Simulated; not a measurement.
# Li4Se2, a composed functional: a self-consistent calculation at fixed positions

Program: an electronic-structure code (development build), plane waves with its own PAW datasets. The cell is a known structure type with other elements put in, at an estimated volume, with no exact symmetry. It was generated, and needn't be a real material.

## Input

Lengths are in Å, energies in eV and positions fractional. Keys for the starting density, mixing and convergence are left out.

```yaml
crystal:
  lattice:
    - [-5.80807643, 2.95703671, 2.87587587]
    - [2.90630695, 0.01442494, 2.86598841]
    - [2.87454758, 2.85187014, 0.04618531]
  atoms:
    - { symbol: Li, position: [0.131509, 0.332353, 0.437087] }
    - { symbol: Li, position: [0.639291, 0.956548, 0.870403] }
    - { symbol: Li, position: [0.374455, 0.089858, 0.156137] }
    - { symbol: Li, position: [0.85053, 0.572376, 0.698999] }
    - { symbol: Se, position: [0.013726, 0.031837, 0.97578] }
    - { symbol: Se, position: [0.495234, 0.427792, 0.559768] }
kpoints:
  mp_grid: { grid: [3, 5, 5], shift: [0.0, 0.0, 0.0] }
magnetization:
  spin_polarized: false
scf:
  occupations: { method: fermi_dirac }
  lower_state_search: "off"
hamiltonian:
  pseudopotentials: { kind: paw }
  xc: { exchange: r2scan, correlation: pbe }
basis:
  ecutwfc: 500
```

## Result

- Free energy: -11783.7078 eV per cell, -1963.9513 eV per atom (its zero depends on the PAW datasets)
- Energy extrapolated to zero smearing: -11783.7078 eV per cell
- Valence electrons: 44
- k-points at the start of the run: 38
- Spin: not polarised

Electrons near each atom are the smooth valence density's integral over a sphere (radii in Å: Li 1.40, Se 1.40). The spheres may overlap, only waves up to 11 Å⁻¹ are summed, and the values aren't ionic charges.

| Atom | Electrons |
|---|---|
| Li 1 | 3.17 |
| Li 2 | 3.22 |
| Li 3 | 3.04 |
| Li 4 | 2.97 |
| Se 5 | 15.28 |
| Se 6 | 15.32 |

Long-wave Fourier components of the smooth valence density, as its integral over the cell times exp(-iG·r), in electrons:

| h k l | d, Å | Re | Im |
|---|---|---|---|
| 1 0 0 | 6.720 | -0.23 | -1.40 |
| 1 -1 -1 | 3.486 | -0.90 | -0.04 |
| 0 1 0 | 3.438 | 1.79 | -9.07 |
| 0 0 1 | 3.425 | 0.70 | 7.17 |
| 2 0 0 | 3.360 | 22.3 | -1.38 |
| 0 1 1 | 3.339 | 24.4 | 0.15 |
| 1 -1 0 | 3.316 | 21.3 | -3.71 |
| 1 0 -1 | 3.268 | 23.0 | 2.09 |
| 2 -1 -1 | 2.897 | 14.3 | -2.92 |
| 1 0 1 | 2.874 | 13.7 | -1.14 |
| 1 1 0 | 2.856 | 13.0 | 1.32 |
| 1 1 1 | 2.660 | -0.37 | -1.75 |
| 2 -1 0 | 2.658 | 1.90 | 3.58 |
| 2 0 -1 | 2.614 | 0.00 | -5.81 |

This state isn't known to be the ground state.
